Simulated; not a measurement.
# Bi2P2Ag2, PBE: a self-consistent calculation at fixed positions

Program: an electronic-structure code (development build), plane waves with its own PAW datasets. The cell is a known structure type with other elements put in, at an estimated volume. It was generated, and needn't be a real material.

## Input

Lengths are in Å, energies in eV and positions fractional. Keys for the starting density, mixing and convergence are left out.

```yaml
crystal:
  lattice:
    - [2.184242, 3.783217, 0.0]
    - [-2.184242, 3.783217, 0.0]
    - [0.0, 0.0, 8.577618]
  atoms:
    - { symbol: Bi, position: [0.0, 0.0, 0.0] }
    - { symbol: Bi, position: [0.0, 0.0, 0.5] }
    - { symbol: P, position: [0.3333, 0.3334, 0.25] }
    - { symbol: P, position: [0.6666, 0.6667, 0.75] }
    - { symbol: Ag, position: [0.3333, 0.3334, 0.75] }
    - { symbol: Ag, position: [0.6666, 0.6667, 0.25] }
kpoints:
  mp_grid: { grid: [5, 5, 2], shift: [0.0, 0.0, 0.0] }
magnetization:
  spin_polarized: false
scf:
  occupations: { method: gaussian, width: 0.0407 }
  lower_state_search: "off"
hamiltonian:
  pseudopotentials: { kind: paw }
  xc: pbe
basis:
  ecutwfc: 420
```

## Result

- Free energy: -41483.8431 eV per cell, -6913.9739 eV per atom (its zero depends on the PAW datasets)
- Energy extrapolated to zero smearing: -41483.8400 eV per cell
- Valence electrons: 78
- k-points at the start of the run: 18
- Spin: not polarised

Electrons near each atom are the smooth valence density's integral over a sphere (radii in Å: Bi 1.40, P 1.39, Ag 1.40). The spheres may overlap, only waves up to 11 Å⁻¹ are summed, and the values aren't ionic charges.

| Atom | Electrons |
|---|---|
| Bi 1 | 12.60 |
| Bi 2 | 12.60 |
| P 3 | 4.34 |
| P 4 | 4.34 |
| Ag 5 | 18.14 |
| Ag 6 | 18.14 |

Long-wave Fourier components of the smooth valence density, as its integral over the cell times exp(-iG·r), in electrons:

| h k l | d, Å | Re | Im |
|---|---|---|---|
| 0 0 2 | 4.289 | -15.6 | 0.00 |
| 0 1 0 | 3.783 | 2.17 | 0.01 |
| 1 0 0 | 3.783 | 2.17 | -0.01 |
| 1 1 0 | 3.783 | 2.18 | 0.00 |
| 0 1 1 | 3.462 | 20.0 | -0.01 |
| 0 1 -1 | 3.462 | -20.0 | 0.01 |
| 1 0 1 | 3.462 | 20.0 | 0.01 |
| 1 0 -1 | 3.462 | -20.0 | -0.01 |
| 1 1 1 | 3.462 | -20.0 | 0.00 |
| 1 1 -1 | 3.462 | 20.0 | 0.00 |
| 0 1 2 | 2.837 | 28.3 | 0.00 |
| 0 1 -2 | 2.837 | 28.3 | 0.00 |
| 1 0 2 | 2.837 | 28.3 | 0.00 |
| 1 0 -2 | 2.837 | 28.3 | 0.00 |

This state isn't known to be the ground state.
